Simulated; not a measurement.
# YCo2Si2, r2SCAN: a self-consistent calculation at fixed positions

Program: an electronic-structure code (development build), plane waves with its own PAW datasets. The cell is a known structure type with other elements put in, at an estimated volume. It was generated, and needn't be a real material.

## Input

Lengths are in Å, energies in eV and positions fractional. Keys for the starting density, mixing and convergence are left out.

```yaml
crystal:
  lattice:
    - [0.0, 4.020694, 0.0]
    - [4.020694, 0.0, 0.0]
    - [2.010347, 2.010347, -4.613634]
  atoms:
    - { symbol: "Y", position: [0.0, 0.0, 0.0] }
    - { symbol: Co, position: [0.75, 0.25, 0.5] }
    - { symbol: Co, position: [0.25, 0.75, 0.5] }
    - { symbol: Si, position: [0.375, 0.375, 0.25] }
    - { symbol: Si, position: [0.625, 0.625, 0.75] }
kpoints:
  mp_grid: { grid: [5, 5, 4], shift: [0.0, 0.0, 0.0] }
magnetization:
  spin_polarized: false
scf:
  occupations: { method: fermi_dirac }
  lower_state_search: "off"
hamiltonian:
  pseudopotentials: { kind: paw }
  xc: r2scan
basis:
  ecutwfc: 500
```

## Result

- Free energy: -15404.5020 eV per cell, -3080.9004 eV per atom (its zero depends on the PAW datasets)
- Energy extrapolated to zero smearing: -15404.4426 eV per cell
- Valence electrons: 53
- k-points at the start of the run: 33
- Spin: not polarised

Electrons near each atom are the smooth valence density's integral over a sphere (radii in Å: Y 1.40, Co 1.39, Si 1.40). The spheres may overlap, only waves up to 11 Å⁻¹ are summed, and the values aren't ionic charges.

| Atom | Electrons |
|---|---|
| Y 1 | 8.91 |
| Co 2 | 17.01 |
| Co 3 | 17.01 |
| Si 4 | 3.85 |
| Si 5 | 3.85 |

Long-wave Fourier components of the smooth valence density, as its integral over the cell times exp(-iG·r), in electrons:

| h k l | d, Å | Re | Im |
|---|---|---|---|
| 0 0 1 | 4.614 | -22.0 | 0.00 |
| 0 1 0 | 3.686 | 3.99 | 0.00 |
| 0 1 1 | 3.686 | 3.99 | 0.00 |
| 1 0 0 | 3.686 | 3.99 | 0.00 |
| 1 0 1 | 3.686 | 3.99 | 0.00 |
| 1 1 1 | 2.843 | -17.9 | 0.00 |
| 1 -1 0 | 2.843 | -17.9 | 0.00 |
| 0 1 2 | 2.443 | 4.64 | 0.00 |
| 0 1 -1 | 2.443 | 4.64 | 0.00 |
| 1 0 2 | 2.443 | 4.64 | 0.00 |
| 1 0 -1 | 2.443 | 4.64 | 0.00 |
| 1 1 0 | 2.420 | 26.1 | 0.00 |
| 1 1 2 | 2.420 | 26.1 | 0.00 |
| 1 -1 1 | 2.420 | 26.1 | 0.00 |

This state isn't known to be the ground state.
